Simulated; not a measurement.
# Yb2Ge2Ti2, PBE +U: a self-consistent calculation at fixed positions

Program: an electronic-structure code (development build), plane waves with its own PAW datasets. The cell is a known structure type with other elements put in, at an estimated volume. It was generated, and needn't be a real material.

## Input

Lengths are in Å, energies in eV and positions fractional. Keys for the starting density, mixing and convergence are left out.

```yaml
crystal:
  lattice:
    - [3.9300939, 0.0, 0.0]
    - [1.96504695, -5.06495431, 0.0]
    - [0.0, 0.0, -5.5933787]
  atoms:
    - { symbol: Yb, position: [0.3099, 0.3802, 0.75] }
    - { symbol: Yb, position: [0.6901, 0.6198, 0.25] }
    - { symbol: Ge, position: [0.6058, 0.7884, 0.75] }
    - { symbol: Ge, position: [0.3942, 0.2116, 0.25] }
    - { symbol: Ti, position: [0.0, 0.0, 0.0] }
    - { symbol: Ti, position: [0.0, 0.0, 0.5] }
kpoints:
  mp_grid: { grid: [5, 4, 3], shift: [0.5, 0.5, 0.0] }
magnetization:
  spin_polarized: true
scf:
  occupations: { method: fermi_dirac }
hamiltonian:
  pseudopotentials: { kind: paw }
  xc: pbe
  hubbard:
    projectors: all-electron-ortho-atomic
    sites:
      - { species: Ti, l: d, u_eff: 3.14 }
      - { species: Yb, l: f, u_eff: 6.43 }
basis:
  ecutwfc: 420
```

## Result

- Free energy: -41174.3771 eV per cell, -6862.3962 eV per atom (its zero depends on the PAW datasets)
- Energy extrapolated to zero smearing: -41174.3256 eV per cell
- Valence electrons: 100
- k-points at the start of the run: 20
- Spin: collinear
- Total spin moment of the cell: about 4.1 μB

Electrons near each atom are the smooth valence density's integral over a sphere (radii in Å: Yb 1.40, Ge 1.40, Ti 1.40). The spheres may overlap, only waves up to 11 Å⁻¹ are summed, and the values aren't ionic charges. The spin moments are the program's own, from other spheres that don't overlap.

| Atom | Electrons | Spin moment, μB |
|---|---|---|
| Yb 1 | 22.32 | 0.07 |
| Yb 2 | 22.32 | 0.07 |
| Ge 3 | 13.35 | -0.10 |
| Ge 4 | 13.35 | -0.10 |
| Ti 5 | 11.04 | 1.37 |
| Ti 6 | 11.04 | 1.37 |

Long-wave Fourier components of the smooth valence density, as its integral over the cell times exp(-iG·r), in electrons:

| h k l | d, Å | Re | Im |
|---|---|---|---|
| 0 1 0 | 5.065 | -4.65 | 0.00 |
| 0 1 1 | 3.754 | 4.11 | 0.00 |
| 0 1 -1 | 3.754 | -4.11 | 0.00 |
| 1 0 0 | 3.664 | -13.7 | 0.00 |
| 1 1 0 | 3.664 | -13.7 | 0.00 |
| 1 0 1 | 3.065 | 19.0 | 0.00 |
| 1 0 -1 | 3.065 | -19.0 | 0.00 |
| 1 1 1 | 3.065 | -19.0 | 0.00 |
| 1 1 -1 | 3.065 | 19.0 | 0.00 |
| 0 0 2 | 2.797 | -36.6 | 0.00 |
| 1 2 0 | 2.561 | 47.0 | 0.00 |
| 1 -1 0 | 2.561 | 47.0 | 0.00 |
| 0 2 0 | 2.533 | -0.86 | 0.00 |
| 0 1 2 | 2.448 | 29.1 | 0.00 |

This state isn't known to be the ground state.
